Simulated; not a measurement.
# V2F6K2, r2SCAN +U: a self-consistent calculation at fixed positions

Program: an electronic-structure code (development build), plane waves with its own PAW datasets. The cell is a known structure type with other elements put in, at an estimated volume. It was generated, and needn't be a real material.

## Input

Lengths are in Å, energies in eV and positions fractional. Keys for the starting density, mixing and convergence are left out.

```yaml
crystal:
  lattice:
    - [4.20484403, 0.0, 0.0]
    - [0.0, 4.20484403, 0.0]
    - [0.0, 0.0, 8.40968806]
  atoms:
    - { symbol: V, position: [0.0, 0.0, 0.0], spin: 3.0 }
    - { symbol: V, position: [0.0, 0.0, 0.5], spin: -3.0 }
    - { symbol: F, position: [0.5, 0.0, 0.0] }
    - { symbol: F, position: [0.5, 0.0, 0.5] }
    - { symbol: F, position: [0.0, 0.5, 0.0] }
    - { symbol: F, position: [0.0, 0.5, 0.5] }
    - { symbol: F, position: [0.0, 0.0, 0.25] }
    - { symbol: F, position: [0.0, 0.0, 0.75] }
    - { symbol: K, position: [0.5, 0.5, 0.25] }
    - { symbol: K, position: [0.5, 0.5, 0.75] }
kpoints:
  mp_grid: { grid: [4, 4, 2], shift: [0.5, 0.5, 0.0] }
magnetization:
  spin_polarized: true
scf:
  occupations: { method: fermi_dirac, width: 0.0287 }
hamiltonian:
  pseudopotentials: { kind: paw }
  xc: r2scan
  hubbard:
    projectors: all-electron-ortho-atomic
    sites: [{ species: V, l: d, u_eff: 4.75 }]
basis:
  ecutwfc: 500
```

## Result

- Free energy: -13788.9641 eV per cell, -1378.8964 eV per atom (its zero depends on the PAW datasets)
- Energy extrapolated to zero smearing: -13788.9641 eV per cell
- Valence electrons: 86
- k-points at the start of the run: 6
- Spin: collinear
- Total spin moment of the cell: about 0.0 μB

Electrons near each atom are the smooth valence density's integral over a sphere (radii in Å: V 1.40, F 0.96, K 1.40). The spheres may overlap, only waves up to 11 Å⁻¹ are summed, and the values aren't ionic charges. The spin moments are the program's own, from other spheres that don't overlap.

| Atom | Electrons | Spin moment, μB |
|---|---|---|
| V 1 | 12.09 | 2.32 |
| V 2 | 12.09 | -2.32 |
| F 3 | 6.77 | 0.02 |
| F 4 | 6.77 | -0.02 |
| F 5 | 6.77 | 0.02 |
| F 6 | 6.77 | -0.02 |
| F 7 | 6.77 | 0.00 |
| F 8 | 6.77 | 0.00 |
| K 9 | 7.80 | 0.00 |
| K 10 | 7.80 | 0.00 |

Long-wave Fourier components of the smooth valence density, as its integral over the cell times exp(-iG·r), in electrons:

| h k l | d, Å | Re | Im |
|---|---|---|---|
| 0 0 2 | 4.205 | 19.8 | 0.00 |
| 0 1 0 | 4.205 | 19.8 | 0.00 |
| 1 0 0 | 4.205 | 19.8 | 0.00 |
| 0 1 2 | 2.973 | 15.5 | 0.00 |
| 0 1 -2 | 2.973 | 15.5 | 0.00 |
| 1 0 2 | 2.973 | 15.5 | 0.00 |
| 1 0 -2 | 2.973 | 15.5 | 0.00 |
| 1 1 0 | 2.973 | 15.5 | 0.00 |
| 1 -1 0 | 2.973 | 15.5 | 0.00 |
| 1 1 2 | 2.428 | -22.7 | 0.00 |
| 1 1 -2 | 2.428 | -22.7 | 0.00 |
| 1 -1 2 | 2.428 | -22.7 | 0.00 |
| 1 -1 -2 | 2.428 | -22.7 | 0.00 |
| 0 0 4 | 2.102 | 44.2 | 0.00 |

This state isn't known to be the ground state.
